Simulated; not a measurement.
# Sr2CuO2Cl2, HSE06: a self-consistent calculation at fixed positions

Program: an electronic-structure code (development build), plane waves with its own PAW datasets. The cell is strained, with displaced atoms. It was generated, and needn't be a real material.

## Input

Lengths are in Å, energies in eV and positions fractional. Keys for the starting density, mixing and convergence are left out.

```yaml
crystal:
  lattice:
    - [0.001406, 3.91599, 0.002048]
    - [3.92019, 0.001406, 0.001656]
    - [1.957544, 1.954675, -7.703929]
  atoms:
    - { symbol: Sr, position: [0.421994, 0.391399, 0.212528] }
    - { symbol: Sr, position: [0.66011, 0.635328, 0.792833] }
    - { symbol: Cu, position: [0.969781, 0.973125, 0.99108] }
    - { symbol: O, position: [0.53531, 0.99962, 0.984822] }
    - { symbol: O, position: [0.012835, 0.469259, 0.99239] }
    - { symbol: Cl, position: [0.174018, 0.215946, 0.623468] }
    - { symbol: Cl, position: [0.80944, 0.769987, 0.362246] }
kpoints:
  mp_grid: { grid: [3, 3, 2], shift: [0, 0, 0] }
magnetization:
  spin_polarized: false
scf:
  occupations: { method: fermi_dirac }
hamiltonian:
  pseudopotentials: { kind: paw }
  xc: hse06
basis:
  ecutwfc: 420
```

## Result

The hybrid ran on the mesh above. Its free energy and density were then corrected to a 5×5×3 mesh, by adding the change that a PBE run showed between the two meshes.

- Free energy: -17021.1135 eV per cell, -2431.5876 eV per atom (its zero depends on the PAW datasets)
- Valence electrons: 65
- k-points at the start of the run: 10
- Spin: not polarised

Electrons near each atom are the smooth valence density's integral over a sphere (radii in Å: Sr 1.40, Cu 1.40, O 0.95, Cl 1.28). The spheres may overlap, only waves up to 11 Å⁻¹ are summed, and the values aren't ionic charges.

| Atom | Electrons |
|---|---|
| Sr 1 | 8.08 |
| Sr 2 | 8.18 |
| Cu 3 | 19.46 |
| O 4 | 5.80 |
| O 5 | 5.72 |
| Cl 6 | 6.29 |
| Cl 7 | 6.30 |

Long-wave Fourier components of the smooth valence density, as the integral over the cell of the density times exp(-iG·r), in electrons:

| h k l | d, Å | Re | Im |
|---|---|---|---|
| 0 0 1 | 7.706 | 25.3 | 1.42 |
| 0 0 2 | 3.853 | 14.9 | 3.53 |
| 0 1 0 | 3.800 | 8.75 | 2.48 |
| 0 1 1 | 3.798 | 11.1 | 4.33 |
| 1 0 0 | 3.796 | 11.1 | 6.16 |
| 1 0 1 | 3.794 | 9.35 | 7.39 |
| 0 1 -1 | 3.118 | 13.1 | 0.26 |
| 1 0 -1 | 3.116 | 12.1 | 1.70 |
| 0 1 2 | 3.115 | 9.66 | 2.28 |
| 1 0 2 | 3.113 | 9.94 | 2.68 |
| 1 1 1 | 2.772 | 18.0 | 3.49 |
| 1 -1 0 | 2.769 | 20.0 | 1.02 |
| 1 1 0 | 2.609 | 0.37 | 4.61 |
| 1 1 2 | 2.607 | 4.32 | 3.69 |

This state isn't known to be the ground state.
